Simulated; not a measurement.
# SnLaAu, PBE: a self-consistent calculation at fixed positions

Program: an electronic-structure code (development build), plane waves with its own PAW datasets. The cell is a known structure type with other elements put in, then strained and with its atoms displaced. It was generated, and needn't be a real material.

## Input

Lengths are in Å, energies in eV and positions fractional. Keys for the starting density, mixing and convergence are left out.

```yaml
crystal:
  lattice:
    - [-0.003098, 3.531205, 3.428653]
    - [3.330284, 0.040157, 3.385398]
    - [3.324077, 3.481743, 0.046365]
  atoms:
    - { symbol: Sn, position: [0.993812, 0.005582, 0.047504] }
    - { symbol: La, position: [0.448177, 0.46917, 0.630347] }
    - { symbol: Au, position: [0.219794, 0.250984, 0.300586] }
kpoints:
  mp_grid: { grid: [5, 5, 5], shift: [0.5, 0.0, 0.0] }
magnetization:
  spin_polarized: false
scf:
  occupations: { method: fermi_dirac }
  lower_state_search: "off"
hamiltonian:
  pseudopotentials: { kind: paw }
  xc: pbe
basis:
  ecutwfc: 420
```

## Result

- Free energy: -25425.4516 eV per cell, -8475.1505 eV per atom (its zero depends on the PAW datasets)
- Energy extrapolated to zero smearing: -25425.4474 eV per cell
- Valence electrons: 44
- k-points at the start of the run: 63
- Spin: not polarised

Electrons near each atom are the smooth valence density's integral over a sphere (radii in Å: Sn 1.40, La 1.40, Au 1.40). The spheres may overlap, only waves up to 11 Å⁻¹ are summed, and the values aren't ionic charges.

| Atom | Electrons |
|---|---|
| Sn 1 | 12.34 |
| La 2 | 8.39 |
| Au 3 | 18.07 |

Long-wave Fourier components of the smooth valence density, as the integral over the cell of the density times exp(-iG·r), in electrons:

| h k l | d, Å | Re | Im |
|---|---|---|---|
| 1 0 0 | 3.959 | 7.07 | -15.5 |
| 1 1 1 | 3.954 | 5.84 | 13.0 |
| 0 1 0 | 3.895 | 4.10 | -15.6 |
| 0 0 1 | 3.885 | 1.14 | -12.1 |
| 1 0 1 | 3.486 | 0.28 | -3.08 |
| 1 1 0 | 3.383 | 0.49 | 0.08 |
| 0 1 1 | 3.329 | 0.12 | -1.62 |
| 2 1 1 | 2.460 | 18.6 | -1.09 |
| 1 -1 0 | 2.411 | 18.1 | 2.61 |
| 1 1 2 | 2.404 | 14.8 | -9.85 |
| 0 1 -1 | 2.397 | 16.3 | 6.55 |
| 1 2 1 | 2.374 | 17.4 | -3.59 |
| 1 0 -1 | 2.372 | 14.9 | 8.66 |
| 2 0 1 | 2.104 | 3.20 | 6.58 |

This state isn't known to be the ground state.
